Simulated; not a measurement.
# Br6Pd2, a composed functional: a self-consistent calculation at fixed positions

Program: an electronic-structure code (development build), plane waves with its own PAW datasets. The cell is a known structure type with other elements put in, at an estimated volume. It was generated, and needn't be a real material.

## Input

Lengths are in Å, energies in eV and positions fractional. Keys for the starting density, mixing and convergence are left out.

```yaml
crystal:
  lattice:
    - [6.17010116, 0.0, 0.0]
    - [0.0, 6.17010116, 0.0]
    - [0.0, 0.0, 6.17010116]
  atoms:
    - { symbol: Br, position: [0.25, 0.0, 0.5] }
    - { symbol: Br, position: [0.5, 0.75, 0.0] }
    - { symbol: Br, position: [0.75, 0.0, 0.5] }
    - { symbol: Br, position: [0.5, 0.25, 0.0] }
    - { symbol: Br, position: [0.0, 0.5, 0.75] }
    - { symbol: Br, position: [0.0, 0.5, 0.25] }
    - { symbol: Pd, position: [0.0, 0.0, 0.0] }
    - { symbol: Pd, position: [0.5, 0.5, 0.5] }
kpoints:
  mp_grid: { grid: [3, 3, 3], shift: [0.5, 0.5, 0.5] }
magnetization:
  spin_polarized: false
scf:
  occupations: { method: cold, width: 0.0148 }
  lower_state_search: "off"
hamiltonian:
  pseudopotentials: { kind: paw }
  xc: { exchange: pbe, correlation: pbe }
basis:
  ecutwfc: 420
```

## Result

- Free energy: -30639.8597 eV per cell, -3829.9825 eV per atom (its zero depends on the PAW datasets)
- Energy extrapolated to zero smearing: -30639.8600 eV per cell
- Valence electrons: 78
- k-points at the start of the run: 4
- Spin: not polarised

Electrons near each atom are the smooth valence density's integral over a sphere (radii in Å: Br 1.40, Pd 1.40). The spheres may overlap, only waves up to 11 Å⁻¹ are summed, and the values aren't ionic charges.

| Atom | Electrons |
|---|---|
| Br 1 | 5.81 |
| Br 2 | 5.81 |
| Br 3 | 5.81 |
| Br 4 | 5.81 |
| Br 5 | 5.81 |
| Br 6 | 5.81 |
| Pd 7 | 16.67 |
| Pd 8 | 16.67 |

Long-wave Fourier components of the smooth valence density, as its integral over the cell times exp(-iG·r), in electrons:

| h k l | d, Å | Re | Im |
|---|---|---|---|
| 0 1 1 | 4.363 | 19.7 | 0.00 |
| 0 1 -1 | 4.363 | 19.7 | 0.00 |
| 1 0 1 | 4.363 | 19.7 | 0.00 |
| 1 0 -1 | 4.363 | 19.7 | 0.00 |
| 1 1 0 | 4.363 | 19.7 | 0.00 |
| 1 -1 0 | 4.363 | 19.7 | 0.00 |
| 0 0 2 | 3.085 | 29.1 | 0.00 |
| 0 2 0 | 3.085 | 29.1 | 0.00 |
| 2 0 0 | 3.085 | 29.1 | 0.00 |
| 0 1 2 | 2.759 | 9.41 | 0.00 |
| 0 1 -2 | 2.759 | 9.41 | 0.00 |
| 0 2 1 | 2.759 | -9.41 | 0.00 |
| 0 2 -1 | 2.759 | -9.41 | 0.00 |
| 1 0 2 | 2.759 | -9.41 | 0.00 |

This state isn't known to be the ground state.
